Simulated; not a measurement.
# Li2Br4Cs2, r2SCAN with spin-orbit coupling: a self-consistent calculation at fixed positions

Program: an electronic-structure code (development build), plane waves with its own PAW datasets. The cell is a known structure type with other elements put in, then strained and with its atoms displaced. It was generated, and needn't be a real material.

## Input

Lengths are in Å, energies in eV and positions fractional. Keys for the starting density, mixing and convergence are left out.

```yaml
crystal:
  lattice:
    - [0.029253, 4.320078, -0.013202]
    - [7.730911, -2.109362, 0.050313]
    - [-0.044256, 0.023155, -7.867106]
  atoms:
    - { symbol: Li, position: [0.103326, 0.190347, 0.264959] }
    - { symbol: Li, position: [0.902438, 0.801928, 0.763745] }
    - { symbol: Br, position: [0.993895, 0.002576, 0.000449] }
    - { symbol: Br, position: [0.994294, 0.993467, 0.497586] }
    - { symbol: Br, position: [0.317737, 0.623446, 0.748615] }
    - { symbol: Br, position: [0.727373, 0.404812, 0.248886] }
    - { symbol: Cs, position: [0.616624, 0.24979, 0.753735] }
    - { symbol: Cs, position: [0.375464, 0.74747, 0.251233] }
kpoints:
  mp_grid: { grid: [4, 3, 3], shift: [0.5, 0.5, 0.0] }
magnetization:
  noncollinear: true
  spin_orbit: true
scf:
  occupations: { method: fermi_dirac }
hamiltonian:
  pseudopotentials: { kind: paw_fr }
  xc: r2scan
basis:
  ecutwfc: 500
```

## Result

- Free energy: -22929.0514 eV per cell, -2866.1314 eV per atom (its zero depends on the PAW datasets)
- Energy extrapolated to zero smearing: -22929.0514 eV per cell
- Valence electrons: 52
- k-points at the start of the run: 18
- Spin: spinor wavefunctions, with every site's spin moment under 0.01 μB

Electrons near each atom are the smooth valence density's integral over a sphere (radii in Å: Li 1.40, Br 1.40, Cs 1.40). The spheres may overlap, only waves up to 11 Å⁻¹ are summed, and the values aren't ionic charges.

| Atom | Electrons |
|---|---|
| Li 1 | 2.66 |
| Li 2 | 2.73 |
| Br 3 | 6.18 |
| Br 4 | 6.18 |
| Br 5 | 6.13 |
| Br 6 | 6.12 |
| Cs 7 | 6.69 |
| Cs 8 | 6.70 |

Long-wave Fourier components of the smooth valence density, as its integral over the cell times exp(-iG·r), in electrons:

| h k l | d, Å | Re | Im |
|---|---|---|---|
| 0 0 1 | 7.867 | 0.09 | -0.13 |
| 0 1 0 | 7.745 | 4.52 | 1.08 |
| 0 1 -1 | 5.550 | -1.01 | -0.71 |
| 0 1 1 | 5.488 | 0.96 | 0.37 |
| 1 0 0 | 4.175 | 2.83 | 0.47 |
| 1 -1 0 | 4.147 | 2.30 | 0.17 |
| 0 0 2 | 3.933 | -13.1 | 1.01 |
| 0 2 0 | 3.872 | -1.98 | -0.39 |
| 1 0 1 | 3.692 | -0.57 | -0.90 |
| 1 0 -1 | 3.684 | 0.48 | 1.62 |
| 1 -1 1 | 3.682 | 0.97 | 0.23 |
| 1 -1 -1 | 3.655 | -1.11 | -0.44 |
| 0 1 -2 | 3.523 | 11.9 | -0.92 |
| 0 1 2 | 3.491 | 12.1 | -0.04 |

This state isn't known to be the ground state.
